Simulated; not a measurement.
# Cl2B2Nd, a composed functional: a self-consistent calculation at fixed positions

Program: an electronic-structure code (development build), plane waves with its own PAW datasets. The cell is a known structure type with other elements put in, at an estimated volume. It was generated, and needn't be a real material.

## Input

Lengths are in Å, energies in eV and positions fractional. Keys for the starting density, mixing and convergence are left out.

```yaml
crystal:
  lattice:
    - [0.0, 4.12973339, 0.0]
    - [4.12973339, 0.0, 0.0]
    - [2.06486669, 2.06486669, -5.61245249]
  atoms:
    - { symbol: Cl, position: [0.75, 0.25, 0.5] }
    - { symbol: Cl, position: [0.25, 0.75, 0.5] }
    - { symbol: B, position: [0.375, 0.375, 0.25] }
    - { symbol: B, position: [0.625, 0.625, 0.75] }
    - { symbol: Nd, position: [0.0, 0.0, 0.0] }
kpoints:
  mp_grid: { grid: [5, 5, 3], shift: [0.0, 0.0, 0.5] }
magnetization:
  spin_polarized: false
scf:
  occupations: { method: gaussian, width: 0.2601 }
  lower_state_search: "off"
hamiltonian:
  pseudopotentials: { kind: paw }
  xc: { exchange: { rpw86: 0.76, slater: 0.24 }, correlation: pbe }
basis:
  ecutwfc: 420
```

## Result

- Free energy: -9776.3452 eV per cell, -1955.2690 eV per atom (its zero depends on the PAW datasets)
- Energy extrapolated to zero smearing: -9775.9634 eV per cell
- Valence electrons: 34
- k-points at the start of the run: 24
- Spin: not polarised

Electrons near each atom are the smooth valence density's integral over a sphere (radii in Å: Cl 1.28, B 1.15, Nd 1.40). The spheres may overlap, only waves up to 11 Å⁻¹ are summed, and the values aren't ionic charges.

| Atom | Electrons |
|---|---|
| Cl 1 | 6.20 |
| Cl 2 | 6.20 |
| B 3 | 2.14 |
| B 4 | 2.14 |
| Nd 5 | 11.38 |

Long-wave Fourier components of the smooth valence density, as its integral over the cell times exp(-iG·r), in electrons:

| h k l | d, Å | Re | Im |
|---|---|---|---|
| 0 0 1 | 5.612 | -0.55 | 0.00 |
| 0 1 0 | 3.876 | 5.87 | 0.00 |
| 0 1 1 | 3.876 | 5.87 | 0.00 |
| 1 0 0 | 3.876 | 5.87 | 0.00 |
| 1 0 1 | 3.876 | 5.87 | 0.00 |
| 1 1 1 | 2.920 | 1.91 | 0.00 |
| 1 -1 0 | 2.920 | 1.91 | 0.00 |
| 0 0 2 | 2.806 | 10.3 | 0.00 |
| 0 1 2 | 2.773 | 7.32 | 0.00 |
| 0 1 -1 | 2.773 | 7.32 | 0.00 |
| 1 0 2 | 2.773 | 7.32 | 0.00 |
| 1 0 -1 | 2.773 | 7.32 | 0.00 |
| 1 1 0 | 2.591 | 10.9 | 0.00 |
| 1 1 2 | 2.591 | 10.9 | 0.00 |

This state isn't known to be the ground state.
